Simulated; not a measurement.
# F6MnRb2Na, PBE: a self-consistent calculation at fixed positions

Program: an electronic-structure code (development build), plane waves with its own PAW datasets. The cell matches entry 1532271 of the Crystallography Open Database, at 1.012 times its volume per atom.

## Input

Lengths are in Å, energies in eV and positions fractional. Keys for the starting density, mixing and convergence are left out.

```yaml
crystal:
  lattice:
    - [0.0, 5.937867, 0.0]
    - [5.937867, 0.0, 0.0]
    - [2.968934, 2.968934, -4.34674]
  atoms:
    - { symbol: F, position: [0.231, 0.231, 0.538] }
    - { symbol: F, position: [0.769, 0.769, 0.462] }
    - { symbol: Mn, position: [0.0, 0.0, 0.0] }
    - { symbol: Rb, position: [0.75, 0.25, 0.5] }
    - { symbol: Rb, position: [0.25, 0.75, 0.5] }
    - { symbol: F, position: [0.221, 0.221, 0.0] }
    - { symbol: F, position: [0.221, 0.779, 0.0] }
    - { symbol: F, position: [0.779, 0.779, 0.0] }
    - { symbol: F, position: [0.779, 0.221, 0.0] }
    - { symbol: Na, position: [0.5, 0.5, 0.0] }
kpoints:
  mp_grid: { grid: [4, 4, 4], shift: [0.0, 0.0, 0.0] }
magnetization:
  spin_polarized: false
scf:
  occupations: { method: fermi_dirac }
  lower_state_search: "off"
hamiltonian:
  pseudopotentials: { kind: paw }
  xc: pbe
basis:
  ecutwfc: 420
```

## Result

- Free energy: -16779.0263 eV per cell, -1677.9026 eV per atom (its zero depends on the PAW datasets)
- Energy extrapolated to zero smearing: -16778.8398 eV per cell
- Valence electrons: 84
- k-points at the start of the run: 13
- Spin: not polarised

Electrons near each atom are the smooth valence density's integral over a sphere (radii in Å: F 0.96, Mn 1.40, Rb 1.40, Na 1.40). The spheres may overlap, only waves up to 11 Å⁻¹ are summed, and the values aren't ionic charges.

| Atom | Electrons |
|---|---|
| F 1 | 6.69 |
| F 2 | 6.69 |
| Mn 3 | 15.65 |
| Rb 4 | 7.47 |
| Rb 5 | 7.47 |
| F 6 | 6.73 |
| F 7 | 6.73 |
| F 8 | 6.73 |
| F 9 | 6.73 |
| Na 10 | 8.33 |

Long-wave Fourier components of the smooth valence density, as the integral over the cell of the density times exp(-iG·r), in electrons:

| h k l | d, Å | Re | Im |
|---|---|---|---|
| 0 1 0 | 4.903 | 11.1 | 0.00 |
| 0 1 1 | 4.903 | 11.1 | 0.00 |
| 1 0 0 | 4.903 | 11.1 | 0.00 |
| 1 0 1 | 4.903 | 11.1 | 0.00 |
| 0 0 1 | 4.347 | 20.6 | 0.00 |
| 1 -1 0 | 4.199 | 21.1 | 0.00 |
| 1 1 1 | 4.199 | 21.1 | 0.00 |
| 1 1 0 | 3.020 | 15.3 | 0.00 |
| 1 1 2 | 3.020 | 15.3 | 0.00 |
| 1 -1 1 | 3.020 | 15.3 | 0.00 |
| 1 -1 -1 | 3.020 | 15.3 | 0.00 |
| 0 2 1 | 2.969 | 15.5 | 0.00 |
| 2 0 1 | 2.969 | 15.5 | 0.00 |
| 0 1 -1 | 2.604 | 3.21 | 0.00 |

This state isn't known to be the ground state. Spin polarisation was switched off, and a magnetic state may lie much lower.
